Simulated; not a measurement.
# Lu3Ti4, PBE: a self-consistent calculation at fixed positions

Program: an electronic-structure code (development build), plane waves with its own PAW datasets. The cell is a crystal's, with a point defect. It was generated, and needn't be a real material.

## Input

Lengths are in Å, energies in eV and positions fractional. Keys for the starting density, mixing and convergence are left out.

```yaml
crystal:
  lattice:
    - [3.860288, 0.030193, -3.694442]
    - [0.181414, 7.261037, 0.121027]
    - [3.765129, 0.15122, 3.599283]
  atoms:
    - { symbol: Lu, position: [0.010931, 0.006752, 0.007765] }
    - { symbol: Lu, position: [0.476023, 0.000813, 0.534052] }
    - { symbol: Lu, position: [0.502927, 0.493957, 0.522321] }
    - { symbol: Ti, position: [0.004529, 0.25634, 0.484912], spin: 1.0 }
    - { symbol: Ti, position: [0.981526, 0.710612, 0.48744], spin: 1.0 }
    - { symbol: Ti, position: [0.48511, 0.261238, 0.024269], spin: 1.0 }
    - { symbol: Ti, position: [0.483781, 0.761201, 0.987313], spin: -1.0 }
kpoints:
  mp_grid: { grid: [4, 3, 4], shift: [0.5, 0.5, 0.0] }
magnetization:
  spin_polarized: true
  magnetic_field: -13.57
scf:
  occupations: { method: fermi_dirac, width: 0.0915 }
hamiltonian:
  pseudopotentials: { kind: paw }
  xc: pbe
basis:
  ecutwfc: 420
```

## Result

- Free energy: -54190.2427 eV per cell, -7741.4632 eV per atom (its zero depends on the PAW datasets)
- Energy extrapolated to zero smearing: -54190.0174 eV per cell
- Valence electrons: 123
- k-points at the start of the run: 24
- Spin: collinear
- Total spin moment of the cell: about -3.5 μB

Electrons near each atom are the smooth valence density's integral over a sphere (radii in Å: Lu 1.40, Ti 1.40). The spheres may overlap, only waves up to 11 Å⁻¹ are summed, and the values aren't ionic charges. The spin moments are the program's own, from other spheres that don't overlap.

| Atom | Electrons | Spin moment, μB |
|---|---|---|
| Lu 1 | 22.83 | -0.10 |
| Lu 2 | 22.86 | 0.01 |
| Lu 3 | 22.89 | -0.13 |
| Ti 4 | 10.57 | -1.13 |
| Ti 5 | 10.52 | -1.29 |
| Ti 6 | 10.57 | -1.17 |
| Ti 7 | 10.59 | 1.21 |

Long-wave Fourier components of the smooth valence density, as its integral over the cell times exp(-iG·r), in electrons:

| h k l | d, Å | Re | Im |
|---|---|---|---|
| 0 1 0 | 7.252 | 20.0 | -2.29 |
| 1 0 0 | 5.338 | -21.5 | -5.47 |
| 0 0 1 | 5.197 | -20.9 | 4.15 |
| 0 1 1 | 4.345 | 20.9 | 1.20 |
| 1 1 0 | 4.319 | 16.4 | -5.41 |
| 1 -1 0 | 4.279 | 19.0 | -4.80 |
| 0 1 -1 | 4.113 | 24.7 | -0.48 |
| 1 0 1 | 3.808 | 23.9 | -9.87 |
| 1 0 -1 | 3.644 | 22.7 | 7.21 |
| 0 2 0 | 3.626 | 24.7 | -1.28 |
| 1 1 1 | 3.442 | 23.3 | -1.27 |
| 1 -1 1 | 3.305 | 17.5 | 0.89 |
| 1 -1 -1 | 3.302 | 19.4 | 5.65 |
| 1 1 -1 | 3.212 | 18.3 | 2.41 |

A later search on this cell and these settings reached a state 4.6 meV per atom lower, so the state above isn't the ground state.
